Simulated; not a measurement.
# Ni3K3O6, PBE: a self-consistent calculation at fixed positions

Program: an electronic-structure code (development build), plane waves with its own PAW datasets. The cell is a known structure type with other elements put in, at an estimated volume. It was generated, and needn't be a real material.

## Input

Lengths are in Å, energies in eV and positions fractional. Keys for the starting density, mixing and convergence are left out.

```yaml
crystal:
  lattice:
    - [5.887909, 0.0, 0.0]
    - [-2.943954, 5.09908, 0.0]
    - [0.0, 0.0, 6.773611]
  atoms:
    - { symbol: Ni, position: [0.5, 0.0, 0.3333] }
    - { symbol: Ni, position: [0.0, 0.5, 0.66663] }
    - { symbol: Ni, position: [0.5, 0.5, 0.99997] }
    - { symbol: K, position: [0.65, 0.0, 0.8333] }
    - { symbol: K, position: [0.0, 0.65, 0.16663] }
    - { symbol: K, position: [0.35, 0.35, 0.49997] }
    - { symbol: O, position: [0.41, 0.19, 0.15] }
    - { symbol: O, position: [0.81, 0.22, 0.48333] }
    - { symbol: O, position: [0.78, 0.59, 0.81667] }
    - { symbol: O, position: [0.19, 0.41, 0.85] }
    - { symbol: O, position: [0.22, 0.81, 0.51667] }
    - { symbol: O, position: [0.59, 0.78, 0.18333] }
kpoints:
  mp_grid: { grid: [4, 4, 3], shift: [0.0, 0.0, 0.0] }
magnetization:
  spin_polarized: false
scf:
  occupations: { method: fermi_dirac, width: 0.0702 }
  lower_state_search: "off"
hamiltonian:
  pseudopotentials: { kind: paw }
  xc: pbe
basis:
  ecutwfc: 420
```

## Result

- Free energy: -25532.6444 eV per cell, -2127.7204 eV per atom (its zero depends on the PAW datasets)
- Energy extrapolated to zero smearing: -25532.5525 eV per cell
- Valence electrons: 117
- k-points at the start of the run: 10
- Spin: not polarised

Electrons near each atom are the smooth valence density's integral over a sphere (radii in Å: Ni 1.38, K 1.40, O 0.95). The spheres may overlap, only waves up to 11 Å⁻¹ are summed, and the values aren't ionic charges.

| Atom | Electrons |
|---|---|
| Ni 1 | 18.03 |
| Ni 2 | 18.03 |
| Ni 3 | 18.03 |
| K 4 | 7.89 |
| K 5 | 7.89 |
| K 6 | 7.89 |
| O 7 | 5.54 |
| O 8 | 5.54 |
| O 9 | 5.54 |
| O 10 | 5.54 |
| O 11 | 5.54 |
| O 12 | 5.54 |

Long-wave Fourier components of the smooth valence density, as its integral over the cell times exp(-iG·r), in electrons:

| h k l | d, Å | Re | Im |
|---|---|---|---|
| 1 -1 0 | 5.099 | -20.3 | 0.00 |
| 1 0 0 | 5.099 | -20.3 | 0.00 |
| 0 1 0 | 5.099 | -20.3 | 0.00 |
| 1 -1 1 | 4.074 | 23.8 | 0.00 |
| 1 -1 -1 | 4.074 | 39.3 | -0.01 |
| 0 1 1 | 4.074 | -11.9 | -20.6 |
| 0 1 -1 | 4.074 | -19.6 | 34.0 |
| 1 0 1 | 4.074 | -19.6 | 34.0 |
| 1 0 -1 | 4.074 | -11.9 | -20.6 |
| 2 -1 0 | 2.944 | -25.1 | -9.85 |
| 1 1 0 | 2.944 | -25.1 | 9.85 |
| 1 -2 0 | 2.944 | -25.1 | 9.85 |
| 0 1 2 | 2.821 | -7.10 | 12.3 |
| 0 1 -2 | 2.821 | -16.8 | -29.1 |

This state isn't known to be the ground state.
